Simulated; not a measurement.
# Lu2Si2P2, PBEsol with spin-orbit coupling: a self-consistent calculation at fixed positions

Program: an electronic-structure code (development build), plane waves with its own PAW datasets. The cell is a known structure type with other elements put in, at an estimated volume. It was generated, and needn't be a real material.

## Input

Lengths are in Å, energies in eV and positions fractional. Keys for the starting density, mixing and convergence are left out.

```yaml
crystal:
  lattice:
    - [2.103451, 3.643284, 0.0]
    - [-2.103451, 3.643284, 0.0]
    - [0.0, 0.0, 7.050283]
  atoms:
    - { symbol: Lu, position: [0.0, 0.0, 0.0] }
    - { symbol: Lu, position: [0.0, 0.0, 0.5] }
    - { symbol: Si, position: [0.3333, 0.3334, 0.295] }
    - { symbol: Si, position: [0.3334, 0.3333, 0.705] }
    - { symbol: P, position: [0.6667, 0.6666, 0.222] }
    - { symbol: P, position: [0.6666, 0.6667, 0.778] }
kpoints:
  mp_grid: { grid: [5, 5, 3], shift: [0.0, 0.0, 0.0] }
magnetization:
  noncollinear: true
  spin_orbit: true
scf:
  occupations: { method: fermi_dirac, width: 0.0202 }
hamiltonian:
  pseudopotentials: { kind: paw_fr }
  xc: pbesol
basis:
  ecutwfc: 420
```

## Result

- Free energy: -31981.9175 eV per cell, -5330.3196 eV per atom (its zero depends on the PAW datasets)
- Energy extrapolated to zero smearing: -31981.9131 eV per cell
- Valence electrons: 68
- k-points at the start of the run: 24
- Spin: spinor wavefunctions, with every site's spin moment under 0.01 μB

Electrons near each atom are the smooth valence density's integral over a sphere (radii in Å: Lu 1.40, Si 1.40, P 1.39). The spheres may overlap, only waves up to 11 Å⁻¹ are summed, and the values aren't ionic charges.

| Atom | Electrons |
|---|---|
| Lu 1 | 22.94 |
| Lu 2 | 23.06 |
| Si 3 | 3.46 |
| Si 4 | 3.46 |
| P 5 | 4.62 |
| P 6 | 4.62 |

Long-wave Fourier components of the smooth valence density, as its integral over the cell times exp(-iG·r), in electrons:

| h k l | d, Å | Re | Im |
|---|---|---|---|
| 0 0 1 | 7.050 | -0.34 | 0.00 |
| 1 0 0 | 3.643 | 33.8 | 1.41 |
| 0 1 0 | 3.643 | 33.8 | 1.41 |
| 1 1 0 | 3.643 | 33.8 | -1.41 |
| 0 0 2 | 3.525 | 30.3 | 0.00 |
| 1 0 1 | 3.237 | -0.01 | 1.22 |
| 1 0 -1 | 3.237 | -0.01 | 1.22 |
| 0 1 1 | 3.237 | -0.01 | 1.22 |
| 0 1 -1 | 3.237 | -0.01 | 1.22 |
| 1 1 1 | 3.237 | -0.01 | -1.22 |
| 1 1 -1 | 3.237 | -0.01 | -1.22 |
| 0 1 2 | 2.533 | 32.1 | -1.00 |
| 0 1 -2 | 2.533 | 32.1 | -1.00 |
| 1 0 2 | 2.533 | 32.1 | -1.00 |

This state isn't known to be the ground state.
